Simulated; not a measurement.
# Dy4Ge8Ni4, r2SCAN: a self-consistent calculation at fixed positions

Program: an electronic-structure code (development build), plane waves with its own PAW datasets. The cell is strained, with displaced atoms. It was generated, and needn't be a real material.

## Input

Lengths are in Å, energies in eV and positions fractional. Keys for the starting density, mixing and convergence are left out.

```yaml
crystal:
  lattice:
    - [-0.118602, 9.072948, 0.120461]
    - [4.440544, -0.055904, -0.116475]
    - [2.380421, 4.401541, -7.930944]
  atoms:
    - { symbol: Dy, position: [0.749679, 0.24769, 0.592098] }
    - { symbol: Dy, position: [0.300568, 0.772599, 0.436335] }
    - { symbol: Dy, position: [0.290981, 0.000484, 0.975809] }
    - { symbol: Dy, position: [0.684266, 0.982488, 0.056248] }
    - { symbol: Ge, position: [0.905621, 0.359431, 0.202206] }
    - { symbol: Ge, position: [0.091856, 0.540463, 0.825515] }
    - { symbol: Ge, position: [0.535048, 0.60398, 0.857962] }
    - { symbol: Ge, position: [0.472297, 0.452106, 0.116259] }
    - { symbol: Ge, position: [0.347003, 0.120622, 0.618285] }
    - { symbol: Ge, position: [0.019467, 0.169127, 0.603338] }
    - { symbol: Ge, position: [0.643166, 0.795741, 0.367994] }
    - { symbol: Ge, position: [0.980746, 0.79409, 0.368343] }
    - { symbol: Ni, position: [0.616822, 0.412792, 0.291784] }
    - { symbol: Ni, position: [0.082443, 0.304736, 0.350223] }
    - { symbol: Ni, position: [0.428251, 0.661288, 0.676744] }
    - { symbol: Ni, position: [0.909367, 0.675866, 0.655149] }
kpoints:
  mp_grid: { grid: [3, 4, 3], shift: [0.5, 0.0, 0.5] }
magnetization:
  spin_polarized: false
scf:
  occupations: { method: fermi_dirac }
  lower_state_search: standard
hamiltonian:
  pseudopotentials: { kind: paw }
  xc: r2scan
basis:
  ecutwfc: 500
```

## Result

- Free energy: -100262.0625 eV per cell, -6266.3789 eV per atom (its zero depends on the PAW datasets)
- Energy extrapolated to zero smearing: -100261.4128 eV per cell
- Valence electrons: 264
- k-points at the start of the run: 19
- Spin: not polarised

Electrons near each atom are the smooth valence density's integral over a sphere (radii in Å: Dy 1.40, Ge 1.40, Ni 1.38). The spheres may overlap, only waves up to 11 Å⁻¹ are summed, and the values aren't ionic charges.

| Atom | Electrons |
|---|---|
| Dy 1 | 18.01 |
| Dy 2 | 17.91 |
| Dy 3 | 17.77 |
| Dy 4 | 17.93 |
| Ge 5 | 12.83 |
| Ge 6 | 12.68 |
| Ge 7 | 13.42 |
| Ge 8 | 13.37 |
| Ge 9 | 13.08 |
| Ge 10 | 13.52 |
| Ge 11 | 13.37 |
| Ge 12 | 13.18 |
| Ni 13 | 18.03 |
| Ni 14 | 18.04 |
| Ni 15 | 17.90 |
| Ni 16 | 17.83 |

Long-wave Fourier components of the smooth valence density, as its integral over the cell times exp(-iG·r), in electrons:

| h k l | d, Å | Re | Im |
|---|---|---|---|
| 1 0 0 | 7.959 | -10.3 | 5.05 |
| 0 0 1 | 7.923 | -38.9 | -3.46 |
| 1 0 1 | 7.785 | -9.04 | -1.01 |
| 1 0 -1 | 4.616 | -47.0 | -0.25 |
| 2 0 1 | 4.534 | -42.0 | -12.5 |
| 1 0 2 | 4.514 | 14.2 | -9.83 |
| 0 1 1 | 4.331 | -13.5 | -1.29 |
| 0 1 0 | 4.213 | -18.8 | 7.62 |
| 1 -1 0 | 4.023 | -8.73 | 9.86 |
| 2 0 0 | 3.980 | 19.7 | 1.58 |
| 0 0 2 | 3.961 | -5.66 | -9.48 |
| 1 1 1 | 3.946 | -13.3 | 9.14 |
| 2 0 2 | 3.892 | 13.9 | 14.2 |
| 1 -1 -1 | 3.677 | 5.06 | 5.78 |

This state isn't known to be the ground state.
